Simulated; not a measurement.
# RbHgF3, PBE: a self-consistent calculation at fixed positions

Program: an electronic-structure code (development build), plane waves with its own PAW datasets. The cell is strained, with displaced atoms. It was generated, and needn't be a real material.

## Input

Lengths are in Å, energies in eV and positions fractional. Keys for the starting density, mixing and convergence are left out.

```yaml
crystal:
  lattice:
    - [4.411826, 0.003169, 0.19352]
    - [0.003169, 4.392266, 0.025091]
    - [0.19352, 0.025091, 4.484831]
  atoms:
    - { symbol: Rb, position: [0.985124, 0.985143, 0.998421] }
    - { symbol: Hg, position: [0.468694, 0.510913, 0.496626] }
    - { symbol: F, position: [0.994452, 0.498833, 0.476413] }
    - { symbol: F, position: [0.505334, 0.005224, 0.514255] }
    - { symbol: F, position: [0.527639, 0.517568, 0.979434] }
kpoints:
  mp_grid: { grid: [4, 4, 4], shift: [0.5, 0.0, 0.5] }
magnetization:
  spin_polarized: false
scf:
  occupations: { method: cold, width: 0.0113 }
  lower_state_search: "off"
hamiltonian:
  pseudopotentials: { kind: paw }
  xc: pbe
basis:
  ecutwfc: 420
```

## Result

- Free energy: -19506.9992 eV per cell, -3901.3998 eV per atom (its zero depends on the PAW datasets)
- Energy extrapolated to zero smearing: -19506.9992 eV per cell
- Valence electrons: 50
- k-points at the start of the run: 32
- Spin: not polarised

Electrons near each atom are the smooth valence density's integral over a sphere (radii in Å: Rb 1.40, Hg 1.40, F 0.96). The spheres may overlap, only waves up to 11 Å⁻¹ are summed, and the values aren't ionic charges.

| Atom | Electrons |
|---|---|
| Rb 1 | 7.45 |
| Hg 2 | 18.58 |
| F 3 | 6.70 |
| F 4 | 6.69 |
| F 5 | 6.68 |

Long-wave Fourier components of the smooth valence density, as the integral over the cell of the density times exp(-iG·r), in electrons:

| h k l | d, Å | Re | Im |
|---|---|---|---|
| 0 0 1 | 4.472 | -16.0 | 0.17 |
| 1 0 0 | 4.399 | -15.7 | -0.95 |
| 0 1 0 | 4.392 | -16.0 | 2.08 |
| 1 0 1 | 3.282 | 11.9 | 1.87 |
| 0 1 1 | 3.151 | 11.7 | 1.32 |
| 0 1 -1 | 3.116 | 11.6 | -0.57 |
| 1 1 0 | 3.109 | 11.2 | 1.01 |
| 1 -1 0 | 3.107 | 11.1 | 2.86 |
| 1 0 -1 | 3.008 | 11.2 | 5.12 |
| 1 1 1 | 2.640 | 7.43 | -1.61 |
| 1 -1 1 | 2.618 | 7.89 | -2.34 |
| 1 -1 -1 | 2.490 | 7.42 | -3.66 |
| 1 1 -1 | 2.474 | 6.79 | -2.93 |
| 0 0 2 | 2.236 | 24.7 | 2.10 |

This state isn't known to be the ground state.
